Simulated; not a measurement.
# BAg3, a composed functional: a self-consistent calculation at fixed positions

Program: an electronic-structure code (development build), plane waves with its own PAW datasets. The cell is a known structure type with other elements put in, then strained and with its atoms displaced. It was generated, and needn't be a real material.

## Input

Lengths are in Å, energies in eV and positions fractional. Keys for the starting density, mixing and convergence are left out.

```yaml
crystal:
  lattice:
    - [3.794476, 0.000228, -7.0e-06]
    - [0.000228, 3.794775, -0.00026]
    - [-7.0e-06, -0.00026, 3.794601]
  atoms:
    - { symbol: B, position: [0.941067, 0.024333, 0.990606] }
    - { symbol: Ag, position: [0.025802, 0.506696, 0.500822] }
    - { symbol: Ag, position: [0.514481, 0.988613, 0.494975] }
    - { symbol: Ag, position: [0.489332, 0.534831, 0.034573] }
kpoints:
  mp_grid: { grid: [5, 5, 5], shift: [0.5, 0.5, 0.5] }
magnetization:
  spin_polarized: false
scf:
  occupations: { method: fermi_dirac }
  lower_state_search: "off"
hamiltonian:
  pseudopotentials: { kind: paw }
  xc: { exchange: r2scan, correlation: pbesol }
basis:
  ecutwfc: 500
```

## Result

- Free energy: -22990.7757 eV per cell, -5747.6939 eV per atom (its zero depends on the PAW datasets)
- Energy extrapolated to zero smearing: -22990.7654 eV per cell
- Valence electrons: 60
- k-points at the start of the run: 63
- Spin: not polarised

Electrons near each atom are the smooth valence density's integral over a sphere (radii in Å: B 1.15, Ag 1.40). The spheres may overlap, only waves up to 11 Å⁻¹ are summed, and the values aren't ionic charges.

| Atom | Electrons |
|---|---|
| B 1 | 2.33 |
| Ag 2 | 18.38 |
| Ag 3 | 18.43 |
| Ag 4 | 18.43 |

Long-wave Fourier components of the smooth valence density, as its integral over the cell times exp(-iG·r), in electrons:

| h k l | d, Å | Re | Im |
|---|---|---|---|
| 0 1 0 | 3.795 | -12.5 | 4.55 |
| 0 0 1 | 3.795 | -13.1 | -3.43 |
| 1 0 0 | 3.795 | -13.0 | -1.35 |
| 0 1 -1 | 2.683 | -10.6 | -1.11 |
| 1 1 0 | 2.683 | -10.5 | 1.05 |
| 1 0 -1 | 2.683 | -10.1 | -2.54 |
| 1 0 1 | 2.683 | -10.4 | 3.43 |
| 0 1 1 | 2.683 | -9.40 | 3.06 |
| 1 -1 0 | 2.683 | -10.9 | 7.09 |
| 1 1 -1 | 2.191 | 28.5 | -1.64 |
| 1 -1 1 | 2.191 | 28.5 | -1.43 |
| 1 1 1 | 2.191 | 27.9 | -5.07 |
| 1 -1 -1 | 2.191 | 27.3 | 1.90 |
| 0 2 0 | 1.897 | 22.7 | -2.93 |

This state isn't known to be the ground state.
